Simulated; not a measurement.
# Ni12P4, r2SCAN: a self-consistent calculation at fixed positions

Program: an electronic-structure code (development build), plane waves with its own PAW datasets. The cell is a slab in vacuum. It was generated, and needn't be a real material.

## Input

Lengths are in Å, energies in eV and positions fractional. Keys for the starting density, mixing and convergence are left out.

```yaml
crystal:
  lattice:
    - [6.859925, 0.0, 0.0]
    - [-0.000537, 3.904121, 0.0]
    - [0.0, 0.0, 18.827025]
  atoms:
    - { symbol: Ni, position: [0.224414, 0.529743, 0.144944] }
    - { symbol: Ni, position: [0.194861, 0.00753, 0.328501] }
    - { symbol: Ni, position: [0.781659, 0.60825, 0.156654] }
    - { symbol: Ni, position: [0.782851, 0.063328, 0.322129] }
    - { symbol: P, position: [0.269877, 0.075909, 0.082952] }
    - { symbol: P, position: [0.299239, 0.519182, 0.270075] }
    - { symbol: P, position: [0.721254, 0.599198, 0.035451] }
    - { symbol: P, position: [0.710814, 0.096973, 0.198819] }
    - { symbol: Ni, position: [0.569073, 0.08504, 0.082347] }
    - { symbol: Ni, position: [0.577684, 0.598223, 0.266797] }
    - { symbol: Ni, position: [0.409943, 0.602594, 0.021653] }
    - { symbol: Ni, position: [0.392539, 0.116894, 0.220119] }
    - { symbol: Ni, position: [0.965712, 0.103433, 0.093675] }
    - { symbol: Ni, position: [0.923946, 0.570948, 0.270531] }
    - { symbol: Ni, position: [0.089491, 0.56883, 0.022619] }
    - { symbol: Ni, position: [0.040293, 0.062187, 0.205102] }
kpoints:
  mp_grid: { grid: [3, 5, 1], shift: [0.5, 0.5, 0.0] }
magnetization:
  spin_polarized: false
scf:
  occupations: { method: fermi_dirac, width: 0.1166 }
  lower_state_search: "off"
hamiltonian:
  pseudopotentials: { kind: paw }
  xc: r2scan
basis:
  ecutwfc: 500
```

## Result

- Free energy: -73176.0521 eV per cell, -4573.5033 eV per atom (its zero depends on the PAW datasets)
- Energy extrapolated to zero smearing: -73175.6866 eV per cell
- Valence electrons: 236
- k-points at the start of the run: 8
- Spin: not polarised

Electrons near each atom are the smooth valence density's integral over a sphere (radii in Å: Ni 1.38, P 1.39). The spheres may overlap, only waves up to 11 Å⁻¹ are summed, and the values aren't ionic charges.

| Atom | Electrons |
|---|---|
| Ni 1 | 17.98 |
| Ni 2 | 17.42 |
| Ni 3 | 18.22 |
| Ni 4 | 17.43 |
| P 5 | 5.40 |
| P 6 | 5.73 |
| P 7 | 4.68 |
| P 8 | 5.29 |
| Ni 9 | 18.07 |
| Ni 10 | 18.19 |
| Ni 11 | 17.91 |
| Ni 12 | 18.38 |
| Ni 13 | 18.06 |
| Ni 14 | 17.77 |
| Ni 15 | 17.58 |
| Ni 16 | 18.05 |

Long-wave Fourier components of the smooth valence density, as its integral over the cell times exp(-iG·r), in electrons:

| h k l | d, Å | Re | Im |
|---|---|---|---|
| 0 0 1 | 18.827 | 84.3 | -167 |
| 0 0 2 | 9.414 | -48.8 | -60.3 |
| 1 0 0 | 6.860 | 16.3 | -5.81 |
| 1 0 1 | 6.445 | 4.54 | -27.2 |
| 1 0 -1 | 6.445 | -4.27 | 2.67 |
| 0 0 3 | 6.276 | 20.3 | 4.77 |
| 1 0 2 | 5.544 | -13.5 | -18.0 |
| 1 0 -2 | 5.544 | -4.56 | -12.8 |
| 0 0 4 | 4.707 | 24.2 | -46.2 |
| 1 0 3 | 4.630 | -9.46 | -7.10 |
| 1 0 -3 | 4.630 | 0.75 | -1.81 |
| 0 1 0 | 3.904 | 0.45 | 2.84 |
| 1 0 4 | 3.881 | -5.65 | -7.48 |
| 1 0 -4 | 3.881 | -24.1 | -10.1 |

This state isn't known to be the ground state.
